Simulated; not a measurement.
# CdTiO6PrCo, PBE: a self-consistent calculation at fixed positions

Program: an electronic-structure code (development build), plane waves with its own PAW datasets. The cell is a stack of two films. It was generated, and needn't be a real material.

## Input

Lengths are in Å, energies in eV and positions fractional. Keys for the starting density, mixing and convergence are left out.

```yaml
crystal:
  lattice:
    - [3.792817, -0.013143, -0.03211]
    - [0.013143, -3.785093, -0.000832]
    - [-0.070747, 0.001833, 8.32715]
  atoms:
    - { symbol: Cd, position: [0.916955, 0.497953, 0.341363] }
    - { symbol: Ti, position: [0.39762, 0.973894, 0.096536], spin: 1.0 }
    - { symbol: O, position: [0.933363, 0.943747, 0.335002] }
    - { symbol: O, position: [0.431902, 0.510368, 0.340114] }
    - { symbol: O, position: [0.957984, 0.496621, 0.129012] }
    - { symbol: Pr, position: [0.017394, 0.203799, 0.623835], spin: -2.0 }
    - { symbol: O, position: [0.509446, 0.679735, 0.626173] }
    - { symbol: O, position: [0.51628, 0.245013, 0.834901] }
    - { symbol: O, position: [0.038727, 0.695169, 0.854494] }
    - { symbol: Co, position: [0.478427, 0.68803, 0.851326], spin: 3.0 }
kpoints:
  mp_grid: { grid: [5, 5, 2], shift: [0.0, 0.5, 0.5] }
magnetization:
  spin_polarized: true
scf:
  occupations: { method: fermi_dirac, width: 0.0892 }
hamiltonian:
  pseudopotentials: { kind: paw }
  xc: pbe
basis:
  ecutwfc: 420
```

## Result

- Free energy: -26210.0087 eV per cell, -2621.0009 eV per atom (its zero depends on the PAW datasets)
- Energy extrapolated to zero smearing: -26209.8611 eV per cell
- Valence electrons: 98
- k-points at the start of the run: 25
- Spin: collinear
- Total spin moment of the cell: about -0.9 μB

Electrons near each atom are the smooth valence density's integral over a sphere (radii in Å: Cd 1.40, Ti 1.40, O 0.95, Pr 1.40, Co 1.39). The spheres may overlap, only waves up to 11 Å⁻¹ are summed, and the values aren't ionic charges. The spin moments are the program's own, from other spheres that don't overlap.

| Atom | Electrons | Spin moment, μB |
|---|---|---|
| Cd 1 | 20.97 | 0.03 |
| Ti 2 | 10.35 | -0.41 |
| O 3 | 5.85 | 0.03 |
| O 4 | 5.73 | 0.04 |
| O 5 | 5.67 | 0.10 |
| Pr 6 | 10.39 | -1.88 |
| O 7 | 5.61 | 0.13 |
| O 8 | 5.73 | 0.06 |
| O 9 | 5.70 | 0.16 |
| Co 10 | 18.51 | 0.83 |

Long-wave Fourier components of the smooth valence density, as its integral over the cell times exp(-iG·r), in electrons:

| h k l | d, Å | Re | Im |
|---|---|---|---|
| 0 0 1 | 8.326 | 0.69 | -1.43 |
| 0 0 2 | 4.163 | -16.2 | 20.3 |
| 1 0 0 | 3.792 | -0.10 | 0.74 |
| 0 1 0 | 3.785 | -19.2 | 13.1 |
| 1 0 -1 | 3.474 | -24.0 | 12.1 |
| 0 1 -1 | 3.446 | 13.1 | 3.12 |
| 0 1 1 | 3.445 | 1.63 | 15.3 |
| 1 0 1 | 3.429 | -10.9 | -28.2 |
| 1 0 -2 | 2.828 | 4.32 | -2.62 |
| 0 1 -2 | 2.801 | 21.4 | 16.5 |
| 0 1 2 | 2.800 | -2.93 | -21.6 |
| 1 0 2 | 2.780 | -8.74 | -4.49 |
| 0 0 3 | 2.775 | 3.37 | 0.35 |
| 1 1 0 | 2.688 | -4.06 | -18.5 |

This state isn't known to be the ground state. An open f shell has many self-consistent states, and a run often ends in a higher one.
